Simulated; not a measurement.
# ReAs6HoSr2, PBE +U: a self-consistent calculation at fixed positions

Program: an electronic-structure code (development build), plane waves with its own PAW datasets. The cell is a known structure type with other elements put in, at an estimated volume. It was generated, and needn't be a real material.

## Input

Lengths are in Å, energies in eV and positions fractional. Keys for the starting density, mixing and convergence are left out.

```yaml
crystal:
  lattice:
    - [0.0, 4.763208, 4.763208]
    - [4.763208, 0.0, 4.763208]
    - [4.763208, 4.763208, 0.0]
  atoms:
    - { symbol: Re, position: [0.0, 0.0, 0.0] }
    - { symbol: As, position: [0.75, 0.25, 0.25] }
    - { symbol: As, position: [0.25, 0.75, 0.25] }
    - { symbol: As, position: [0.25, 0.75, 0.75] }
    - { symbol: As, position: [0.75, 0.25, 0.75] }
    - { symbol: As, position: [0.25, 0.25, 0.75] }
    - { symbol: As, position: [0.75, 0.75, 0.25] }
    - { symbol: Ho, position: [0.5, 0.5, 0.5] }
    - { symbol: Sr, position: [0.25, 0.25, 0.25] }
    - { symbol: Sr, position: [0.75, 0.75, 0.75] }
kpoints:
  mp_grid: { grid: [3, 3, 3], shift: [0.0, 0.0, 0.0] }
magnetization:
  spin_polarized: false
scf:
  occupations: { method: fermi_dirac }
hamiltonian:
  pseudopotentials: { kind: paw }
  xc: pbe
  hubbard:
    projectors: all-electron-ortho-atomic
    sites: [{ species: As, l: p, u_eff: 4.52 }]
basis:
  ecutwfc: 420
```

## Result

- Free energy: -58392.4376 eV per cell, -5839.2438 eV per atom (its zero depends on the PAW datasets)
- Energy extrapolated to zero smearing: -58392.2001 eV per cell
- Valence electrons: 146
- k-points at the start of the run: 4
- Spin: not polarised

Electrons near each atom are the smooth valence density's integral over a sphere (radii in Å: Re 1.40, As 1.40, Ho 1.40, Sr 1.40). The spheres may overlap, only waves up to 11 Å⁻¹ are summed, and the values aren't ionic charges.

| Atom | Electrons |
|---|---|
| Re 1 | 14.17 |
| As 2 | 14.33 |
| As 3 | 14.33 |
| As 4 | 14.33 |
| As 5 | 14.33 |
| As 6 | 14.33 |
| As 7 | 14.33 |
| Ho 8 | 20.09 |
| Sr 9 | 8.00 |
| Sr 10 | 8.00 |

Eigenvalues of the Hubbard occupation matrices (for one spin):

- As 2 4p: 0.60 0.60 0.62
- As 3 4p: 0.60 0.60 0.62
- As 4 4p: 0.60 0.60 0.62
- As 5 4p: 0.60 0.60 0.62
- As 6 4p: 0.60 0.60 0.62
- As 7 4p: 0.60 0.60 0.62

Long-wave Fourier components of the smooth valence density, as its integral over the cell times exp(-iG·r), in electrons:

| h k l | d, Å | Re | Im |
|---|---|---|---|
| 0 0 1 | 5.500 | -5.83 | 0.00 |
| 0 1 0 | 5.500 | -5.83 | 0.00 |
| 1 0 0 | 5.500 | -5.83 | 0.00 |
| 1 1 1 | 5.500 | -5.83 | 0.00 |
| 0 1 1 | 4.763 | 40.3 | 0.00 |
| 1 0 1 | 4.763 | 40.3 | 0.00 |
| 1 1 0 | 4.763 | 40.3 | 0.00 |
| 1 2 1 | 3.368 | 12.7 | 0.00 |
| 2 1 1 | 3.368 | 12.7 | 0.00 |
| 0 1 -1 | 3.368 | 12.7 | 0.00 |
| 1 0 -1 | 3.368 | 12.7 | 0.00 |
| 1 1 2 | 3.368 | 12.7 | 0.00 |
| 1 -1 0 | 3.368 | 12.7 | 0.00 |
| 0 1 2 | 2.872 | -5.26 | 0.00 |

This state isn't known to be the ground state.
